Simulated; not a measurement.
# Sc2Si4, a composed functional: a self-consistent calculation at fixed positions

Program: an electronic-structure code (development build), plane waves with its own PAW datasets. The cell is strained, with displaced atoms. It was generated, and needn't be a real material.

## Input

Lengths are in Å, energies in eV and positions fractional. Keys for the starting density, mixing and convergence are left out.

```yaml
crystal:
  lattice:
    - [5.313071, 3.039606, -0.069042]
    - [-1.846897, 3.171023, 0.066082]
    - [-0.071565, 0.039508, 3.647493]
  atoms:
    - { symbol: Sc, position: [0.005138, 0.98268, 0.993651] }
    - { symbol: Sc, position: [0.488949, 0.494049, 0.999412] }
    - { symbol: Si, position: [0.169414, 0.510166, 0.473926] }
    - { symbol: Si, position: [0.669072, 0.010559, 0.495811] }
    - { symbol: Si, position: [0.33128, 0.01453, 0.51276] }
    - { symbol: Si, position: [0.837337, 0.495984, 0.506241] }
kpoints:
  mp_grid: { grid: [2, 3, 3], shift: [0, 0, 0] }
magnetization:
  spin_polarized: false
scf:
  occupations: { method: fermi_dirac }
hamiltonian:
  pseudopotentials: { kind: paw }
  xc:
    exchange: pbe
    correlation: pbe
    exx: [{ coeff: 0.384, omega: 1.077 }, { coeff: 0.092 }]
basis:
  ecutwfc: 420
```

## Result

The hybrid ran on the mesh above. Its free energy and density were then corrected to a 3×5×5 mesh, by adding the change that a PBE run showed between the two meshes.

- Free energy: -6817.1718 eV per cell, -1136.1953 eV per atom (its zero depends on the PAW datasets)
- Valence electrons: 38
- k-points at the start of the run: 10
- Spin: not polarised

Electrons near each atom are the smooth valence density's integral over a sphere (radii in Å: Sc 1.40, Si 1.40). The spheres may overlap, only waves up to 11 Å⁻¹ are summed, and the values aren't ionic charges.

| Atom | Electrons |
|---|---|
| Sc 1 | 9.92 |
| Sc 2 | 9.90 |
| Si 3 | 4.54 |
| Si 4 | 4.42 |
| Si 5 | 4.50 |
| Si 6 | 4.45 |

Long-wave Fourier components of the smooth valence density, as its integral over the cell times exp(-iG·r), in electrons:

| h k l | d, Å | Re | Im |
|---|---|---|---|
| 1 0 0 | 6.120 | 0.11 | -1.03 |
| 0 1 0 | 3.668 | -0.05 | 0.31 |
| 0 0 1 | 3.645 | 7.75 | 0.20 |
| 1 0 -1 | 3.163 | 0.08 | -0.80 |
| 1 -1 0 | 3.156 | 10.5 | -0.84 |
| 1 1 0 | 3.136 | 10.7 | 1.40 |
| 1 0 1 | 3.101 | -0.13 | -0.52 |
| 2 0 0 | 3.060 | 10.4 | 0.54 |
| 0 1 1 | 2.635 | -0.04 | 0.86 |
| 0 1 -1 | 2.539 | -0.02 | 0.17 |
| 1 -1 -1 | 2.439 | 11.2 | -0.77 |
| 1 1 1 | 2.401 | 11.1 | 1.10 |
| 2 0 -1 | 2.370 | 10.9 | 0.11 |
| 2 -1 0 | 2.358 | -0.12 | -1.44 |

This state isn't known to be the ground state.
